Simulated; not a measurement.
# Pb4V12, BLYP +U: a self-consistent calculation at fixed positions

Program: an electronic-structure code (development build), plane waves with its own PAW datasets. The cell is a slab in vacuum. It was generated, and needn't be a real material.

## Input

Lengths are in Å, energies in eV and positions fractional. Keys for the starting density, mixing and convergence are left out.

```yaml
crystal:
  lattice:
    - [4.986443, 0.0, 0.0]
    - [0.092321, 11.13139, 0.0]
    - [0.0, 0.0, 20.87953004]
  atoms:
    - { symbol: Pb, position: [0.98388, 0.052915, 0.40754901] }
    - { symbol: Pb, position: [0.992482, 0.447215, 0.51674146] }
    - { symbol: Pb, position: [0.495181, 0.750446, 0.46207731] }
    - { symbol: Pb, position: [0.503285, 0.149385, 0.56644826] }
    - { symbol: V, position: [0.989433, 0.797247, 0.40999435] }
    - { symbol: V, position: [0.999619, 0.18851, 0.51187829] }
    - { symbol: V, position: [0.745155, 0.549887, 0.40709729] }
    - { symbol: V, position: [0.746569, 0.944461, 0.51646142] }
    - { symbol: V, position: [0.994415, 0.298421, 0.41079363] }
    - { symbol: V, position: [0.980273, 0.696559, 0.51519208] }
    - { symbol: V, position: [0.246165, 0.550896, 0.41036523] }
    - { symbol: V, position: [0.244698, 0.947817, 0.51304512] }
    - { symbol: V, position: [0.515673, 0.347264, 0.48616894] }
    - { symbol: V, position: [0.499639, 0.742676, 0.59290272] }
    - { symbol: V, position: [0.502145, 0.146244, 0.43548951] }
    - { symbol: V, position: [0.500518, 0.545952, 0.54158653] }
kpoints:
  mp_grid: { grid: [4, 2, 1], shift: [0.5, 0.5, 0.0] }
magnetization:
  spin_polarized: false
scf:
  occupations: { method: fermi_dirac, width: 0.0466 }
  lower_state_search: "off"
hamiltonian:
  pseudopotentials: { kind: paw }
  xc: blyp
  hubbard:
    projectors: all-electron-ortho-atomic
    sites: [{ species: V, l: d, u: 2.98, j: 0.56 }]
efield:
  axis: 3
  dipole_correction: true
basis:
  ecutwfc: 420
```

## Result

- Free energy: -82716.4863 eV per cell, -5169.7804 eV per atom (its zero depends on the PAW datasets)
- Energy extrapolated to zero smearing: -82716.4252 eV per cell
- Valence electrons: 212
- k-points at the start of the run: 4
- Spin: not polarised

Electrons near each atom are the smooth valence density's integral over a sphere (radii in Å: Pb 1.40, V 1.40). The spheres may overlap, only waves up to 11 Å⁻¹ are summed, and the values aren't ionic charges.

| Atom | Electrons |
|---|---|
| Pb 1 | 12.40 |
| Pb 2 | 12.44 |
| Pb 3 | 12.52 |
| Pb 4 | 12.31 |
| V 5 | 12.03 |
| V 6 | 12.20 |
| V 7 | 12.09 |
| V 8 | 12.19 |
| V 9 | 12.01 |
| V 10 | 12.12 |
| V 11 | 12.10 |
| V 12 | 12.18 |
| V 13 | 12.21 |
| V 14 | 11.91 |
| V 15 | 12.08 |
| V 16 | 12.19 |

Eigenvalues of the Hubbard occupation matrices (for one spin):

- V 5 3d: 0.12 0.21 0.28 0.65 0.71
- V 6 3d: 0.26 0.35 0.45 0.46 0.47
- V 7 3d: 0.11 0.30 0.41 0.51 0.65
- V 8 3d: 0.18 0.31 0.39 0.53 0.59
- V 9 3d: 0.20 0.22 0.33 0.54 0.67
- V 10 3d: 0.24 0.34 0.39 0.44 0.58
- V 11 3d: 0.12 0.28 0.40 0.58 0.60
- V 12 3d: 0.18 0.31 0.44 0.50 0.57
- V 13 3d: 0.24 0.30 0.34 0.50 0.65
- V 14 3d: 0.12 0.18 0.20 0.68 0.75
- V 15 3d: 0.17 0.32 0.41 0.50 0.57
- V 16 3d: 0.20 0.24 0.40 0.55 0.61

Long-wave Fourier components of the smooth valence density, as the integral over the cell of the density times exp(-iG·r), in electrons:

| h k l | d, Å | Re | Im |
|---|---|---|---|
| 0 0 1 | 20.880 | -194 | -22.7 |
| 0 1 0 | 11.131 | -3.91 | 5.96 |
| 0 0 2 | 10.440 | 145 | 35.4 |
| 0 1 1 | 9.823 | -0.78 | -0.35 |
| 0 1 -1 | 9.823 | 6.66 | -8.88 |
| 0 1 2 | 7.615 | 5.61 | -5.55 |
| 0 1 -2 | 7.615 | -6.46 | 7.96 |
| 0 0 3 | 6.960 | -83.9 | -33.2 |
| 0 1 3 | 5.901 | -8.84 | 9.21 |
| 0 1 -3 | 5.901 | 3.58 | -3.82 |
| 0 2 0 | 5.566 | -4.98 | -19.7 |
| 0 2 1 | 5.378 | 2.43 | 11.5 |
| 0 2 -1 | 5.378 | 6.11 | 20.7 |
| 0 0 4 | 5.220 | 29.0 | 17.4 |

This state isn't known to be the ground state.
